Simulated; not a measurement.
# Sr2Ge4Cd4, PBE: a self-consistent calculation at fixed positions

Program: an electronic-structure code (development build), plane waves with its own PAW datasets. The cell is disordered. It was generated, and needn't be a real material.

## Input

Lengths are in Å, energies in eV and positions fractional. Keys for the starting density, mixing and convergence are left out.

```yaml
crystal:
  lattice:
    - [4.687648, 0.406783, 0.842642]
    - [0.59928, 7.493993, -1.308529]
    - [-1.342799, 0.196665, 7.426438]
  atoms:
    - { symbol: Sr, position: [0.810064, 0.926517, 0.813367] }
    - { symbol: Sr, position: [0.577756, 0.608199, 0.146514] }
    - { symbol: Ge, position: [0.370181, 0.26398, 0.956218] }
    - { symbol: Ge, position: [0.16724, 0.550405, 0.815136] }
    - { symbol: Ge, position: [0.423648, 0.689572, 0.565074] }
    - { symbol: Ge, position: [0.282069, 0.987069, 0.100645] }
    - { symbol: Cd, position: [0.281285, 0.123704, 0.601225] }
    - { symbol: Cd, position: [0.996276, 0.860161, 0.369506] }
    - { symbol: Cd, position: [0.704742, 0.377738, 0.679392] }
    - { symbol: Cd, position: [0.030394, 0.310956, 0.310349] }
kpoints:
  mp_grid: { grid: [4, 3, 3], shift: [0.0, 0.5, 0.0] }
magnetization:
  spin_polarized: false
scf:
  occupations: { method: fermi_dirac }
  lower_state_search: "off"
hamiltonian:
  pseudopotentials: { kind: paw }
  xc: pbe
basis:
  ecutwfc: 420
```

## Result

- Free energy: -57286.2072 eV per cell, -5728.6207 eV per atom (its zero depends on the PAW datasets)
- Energy extrapolated to zero smearing: -57286.1244 eV per cell
- Valence electrons: 156
- k-points at the start of the run: 19
- Spin: not polarised

Electrons near each atom are the smooth valence density's integral over a sphere (radii in Å: Sr 1.40, Ge 1.40, Cd 1.40). The spheres may overlap, only waves up to 11 Å⁻¹ are summed, and the values aren't ionic charges.

| Atom | Electrons |
|---|---|
| Sr 1 | 8.10 |
| Sr 2 | 8.10 |
| Ge 3 | 12.88 |
| Ge 4 | 12.85 |
| Ge 5 | 12.75 |
| Ge 6 | 12.80 |
| Cd 7 | 18.72 |
| Cd 8 | 18.70 |
| Cd 9 | 18.71 |
| Cd 10 | 18.64 |

Long-wave Fourier components of the smooth valence density, as its integral over the cell times exp(-iG·r), in electrons:

| h k l | d, Å | Re | Im |
|---|---|---|---|
| 0 1 0 | 7.470 | 0.46 | -15.4 |
| 0 0 1 | 7.454 | -17.7 | 11.0 |
| 0 1 -1 | 5.752 | -12.0 | 11.4 |
| 0 1 1 | 4.902 | 7.02 | -19.1 |
| 1 0 0 | 4.738 | 6.63 | -29.3 |
| 1 1 0 | 4.264 | 1.30 | -16.5 |
| 1 0 1 | 4.039 | -15.7 | -30.0 |
| 1 0 -1 | 3.959 | -9.09 | 19.7 |
| 1 1 -1 | 3.819 | 2.23 | 12.7 |
| 1 -1 0 | 3.781 | 14.6 | -17.0 |
| 0 2 0 | 3.735 | -7.46 | 14.3 |
| 0 0 2 | 3.727 | -10.3 | -6.74 |
| 1 1 1 | 3.594 | -29.5 | 18.3 |
| 0 2 -1 | 3.574 | -0.27 | -12.9 |

This state isn't known to be the ground state.
